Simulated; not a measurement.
# Ti2N2S2, HSE06: a self-consistent calculation at fixed positions

Program: an electronic-structure code (development build), plane waves with its own PAW datasets. The cell is a known structure type with other elements put in, then strained and with its atoms displaced. It was generated, and needn't be a real material.

## Input

Lengths are in Å, energies in eV and positions fractional. Keys for the starting density, mixing and convergence are left out.

```yaml
crystal:
  lattice:
    - [3.442974, 0.055637, 0.025657]
    - [0.055637, 3.543628, -0.019643]
    - [0.044692, -0.034216, 6.115553]
  atoms:
    - { symbol: Ti, position: [0.010262, 0.49487, 0.201371], spin: 1.0 }
    - { symbol: Ti, position: [0.489826, 0.00867, 0.802436], spin: 1.0 }
    - { symbol: "N", position: [0.000668, 0.000379, 0.999454], spin: 0.0 }
    - { symbol: "N", position: [0.507523, 0.489402, 0.007972], spin: 0.0 }
    - { symbol: S, position: [0.004809, 0.490821, 0.640501], spin: 0.0 }
    - { symbol: S, position: [0.497793, 0.996009, 0.362098], spin: 0.0 }
kpoints:
  mp_grid: { grid: [3, 3, 2], shift: [0, 0, 0] }
magnetization:
  spin_polarized: true
scf:
  occupations: { method: gaussian, width: 0.0142 }
  lower_state_search: full
hamiltonian:
  pseudopotentials: { kind: paw }
  xc: hse06
basis:
  ecutwfc: 420
```

## Result

The hybrid ran on the mesh above. Its free energy and density were then corrected to a 5×5×3 mesh, by adding the change that a PBE run showed between the two meshes.

- Free energy: -7574.1045 eV per cell, -1262.3508 eV per atom (its zero depends on the PAW datasets)
- Valence electrons: 46
- Spin: collinear
- Total spin moment of the cell: about 0.2 μB

Electrons near each atom are the smooth valence density's integral over a sphere (radii in Å: Ti 1.40, N 1.02, S 1.32). The spheres may overlap, only waves up to 11 Å⁻¹ are summed, and the values aren't ionic charges. The spin moments are the program's own, from other spheres that don't overlap.

| Atom | Electrons | Spin moment, μB |
|---|---|---|
| Ti 1 | 11.12 | 0.00 |
| Ti 2 | 11.09 | 0.01 |
| N 3 | 4.80 | 0.10 |
| N 4 | 4.80 | 0.10 |
| S 5 | 5.35 | 0.00 |
| S 6 | 5.34 | 0.00 |

Long-wave Fourier components of the smooth valence density, as its integral over the cell times exp(-iG·r), in electrons:

| h k l | d, Å | Re | Im |
|---|---|---|---|
| 0 0 1 | 6.115 | 9.29 | -0.24 |
| 0 1 0 | 3.542 | 0.00 | -1.08 |
| 1 0 0 | 3.441 | 0.01 | -1.01 |
| 0 1 -1 | 3.080 | -0.19 | -10.3 |
| 0 0 2 | 3.057 | -5.70 | -0.03 |
| 0 1 1 | 3.050 | 0.46 | 9.45 |
| 1 0 1 | 3.018 | -0.08 | -9.49 |
| 1 0 -1 | 2.980 | -0.15 | 9.28 |
| 1 1 0 | 2.509 | -10.1 | 0.06 |
| 1 -1 0 | 2.430 | -9.46 | -0.30 |
| 0 1 -2 | 2.328 | 0.28 | -9.69 |
| 1 1 1 | 2.323 | 3.68 | 0.04 |
| 1 1 -1 | 2.319 | 3.26 | 0.23 |
| 1 0 2 | 2.303 | -0.18 | -8.43 |

This state isn't known to be the ground state. A hybrid can settle in a wrong state on a partly filled d or f shell, so these values are doubtful.
